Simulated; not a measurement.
# Mo8Sc4, a composed functional: a self-consistent calculation at fixed positions

Program: an electronic-structure code (development build), plane waves with its own PAW datasets. The cell is disordered. It was generated, and needn't be a real material.

## Input

Lengths are in Å, energies in eV and positions fractional. Keys for the starting density, mixing and convergence are left out.

```yaml
crystal:
  lattice:
    - [6.645613, -1.486439, 0.175113]
    - [-0.944434, 5.463342, -0.607222]
    - [-0.217339, 0.130702, 5.825353]
  atoms:
    - { symbol: Mo, position: [0.876418, 0.91943, 0.69407] }
    - { symbol: Mo, position: [0.946009, 0.277175, 0.139852] }
    - { symbol: Mo, position: [0.573403, 0.291743, 0.27846] }
    - { symbol: Mo, position: [0.221629, 0.012317, 0.916766] }
    - { symbol: Mo, position: [0.852548, 0.653081, 0.033264] }
    - { symbol: Mo, position: [0.365853, 0.493867, 0.052568] }
    - { symbol: Mo, position: [0.221865, 0.690128, 0.37735] }
    - { symbol: Mo, position: [0.597062, 0.029366, 0.90828] }
    - { symbol: Sc, position: [0.067797, 0.468691, 0.747521] }
    - { symbol: Sc, position: [0.494329, 0.552169, 0.636531] }
    - { symbol: Sc, position: [0.658746, 0.876208, 0.308275] }
    - { symbol: Sc, position: [0.179232, 0.136269, 0.415392] }
kpoints:
  mp_grid: { grid: [3, 4, 3], shift: [0.5, 0.5, 0.0] }
magnetization:
  spin_polarized: false
scf:
  occupations: { method: fermi_dirac }
  lower_state_search: "off"
hamiltonian:
  pseudopotentials: { kind: paw }
  xc: { exchange: r2scan, correlation: pbe }
basis:
  ecutwfc: 500
```

## Result

- Free energy: -48285.8681 eV per cell, -4023.8223 eV per atom (its zero depends on the PAW datasets)
- Energy extrapolated to zero smearing: -48285.6690 eV per cell
- Valence electrons: 156
- k-points at the start of the run: 18
- Spin: not polarised

Electrons near each atom are the smooth valence density's integral over a sphere (radii in Å: Mo 1.40, Sc 1.40). The spheres may overlap, only waves up to 11 Å⁻¹ are summed, and the values aren't ionic charges.

| Atom | Electrons |
|---|---|
| Mo 1 | 13.09 |
| Mo 2 | 13.13 |
| Mo 3 | 13.01 |
| Mo 4 | 12.88 |
| Mo 5 | 12.91 |
| Mo 6 | 13.14 |
| Mo 7 | 12.88 |
| Mo 8 | 12.96 |
| Sc 9 | 10.04 |
| Sc 10 | 10.10 |
| Sc 11 | 10.26 |
| Sc 12 | 10.08 |

Long-wave Fourier components of the smooth valence density, as its integral over the cell times exp(-iG·r), in electrons:

| h k l | d, Å | Re | Im |
|---|---|---|---|
| 1 0 0 | 6.288 | 0.89 | -3.23 |
| 0 0 1 | 5.805 | 18.2 | -8.91 |
| 0 1 0 | 5.133 | 0.47 | 0.50 |
| 1 -1 0 | 5.036 | 7.39 | 9.86 |
| 1 0 -1 | 4.376 | 1.29 | -0.89 |
| 1 0 1 | 4.162 | 2.44 | 15.2 |
| 0 1 -1 | 4.037 | 9.78 | -14.0 |
| 1 -1 1 | 3.905 | -8.27 | 3.33 |
| 1 -1 -1 | 3.710 | -4.85 | -13.2 |
| 0 1 1 | 3.678 | -10.3 | 1.77 |
| 1 1 0 | 3.389 | -1.20 | 10.2 |
| 2 -1 0 | 3.306 | -6.34 | 0.05 |
| 2 0 0 | 3.144 | -0.22 | -6.24 |
| 1 1 -1 | 3.047 | -8.84 | 3.95 |

This state isn't known to be the ground state.
